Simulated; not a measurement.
# Cd4, PBE: a self-consistent calculation at fixed positions

Program: an electronic-structure code (development build), plane waves with its own PAW datasets. The cell is a known structure type with other elements put in, then strained and with its atoms displaced. It was generated, and needn't be a real material.

## Input

Lengths are in Å, energies in eV and positions fractional. Keys for the starting density, mixing and convergence are left out.

```yaml
crystal:
  lattice:
    - [5.730638, -0.126118, -0.137284]
    - [-0.126118, 5.742468, 0.005871]
    - [-0.137284, 0.005871, 5.478849]
  atoms:
    - { symbol: Cd, position: [0.98895, 0.941341, 0.017734] }
    - { symbol: Cd, position: [0.5067, 0.058606, 0.403898] }
    - { symbol: Cd, position: [0.060819, 0.427347, 0.452511] }
    - { symbol: Cd, position: [0.489761, 0.475082, 0.035237] }
kpoints:
  mp_grid: { grid: [3, 3, 4], shift: [0.0, 0.5, 0.0] }
magnetization:
  spin_polarized: false
scf:
  occupations: { method: fermi_dirac, width: 0.014 }
  lower_state_search: "off"
hamiltonian:
  pseudopotentials: { kind: paw }
  xc: pbe
basis:
  ecutwfc: 420
```

## Result

- Free energy: -33015.9897 eV per cell, -8253.9974 eV per atom (its zero depends on the PAW datasets)
- Energy extrapolated to zero smearing: -33015.9890 eV per cell
- Valence electrons: 80
- k-points at the start of the run: 19
- Spin: not polarised

Electrons near each atom are the smooth valence density's integral over a sphere (radii in Å: Cd 1.40). The spheres may overlap, only waves up to 11 Å⁻¹ are summed, and the values aren't ionic charges.

| Atom | Electrons |
|---|---|
| Cd 1 | 18.56 |
| Cd 2 | 18.58 |
| Cd 3 | 18.57 |
| Cd 4 | 18.58 |

Long-wave Fourier components of the smooth valence density, as its integral over the cell times exp(-iG·r), in electrons:

| h k l | d, Å | Re | Im |
|---|---|---|---|
| 0 1 0 | 5.738 | -0.34 | -10.5 |
| 1 0 0 | 5.721 | -1.26 | -5.76 |
| 0 0 1 | 5.474 | 3.32 | -20.8 |
| 1 -1 0 | 4.144 | 5.36 | 0.59 |
| 1 0 -1 | 4.056 | 0.72 | -1.17 |
| 1 1 0 | 3.966 | -0.52 | 15.2 |
| 0 1 1 | 3.962 | -4.32 | 12.1 |
| 0 1 -1 | 3.960 | 5.99 | 16.8 |
| 1 0 1 | 3.862 | -2.15 | 11.3 |
| 1 -1 -1 | 3.362 | 48.5 | -17.9 |
| 1 1 -1 | 3.264 | 46.3 | -1.71 |
| 1 -1 1 | 3.248 | 47.0 | -5.96 |
| 1 1 1 | 3.161 | 53.8 | 12.2 |
| 0 2 0 | 2.869 | 39.7 | 14.4 |

This state isn't known to be the ground state.
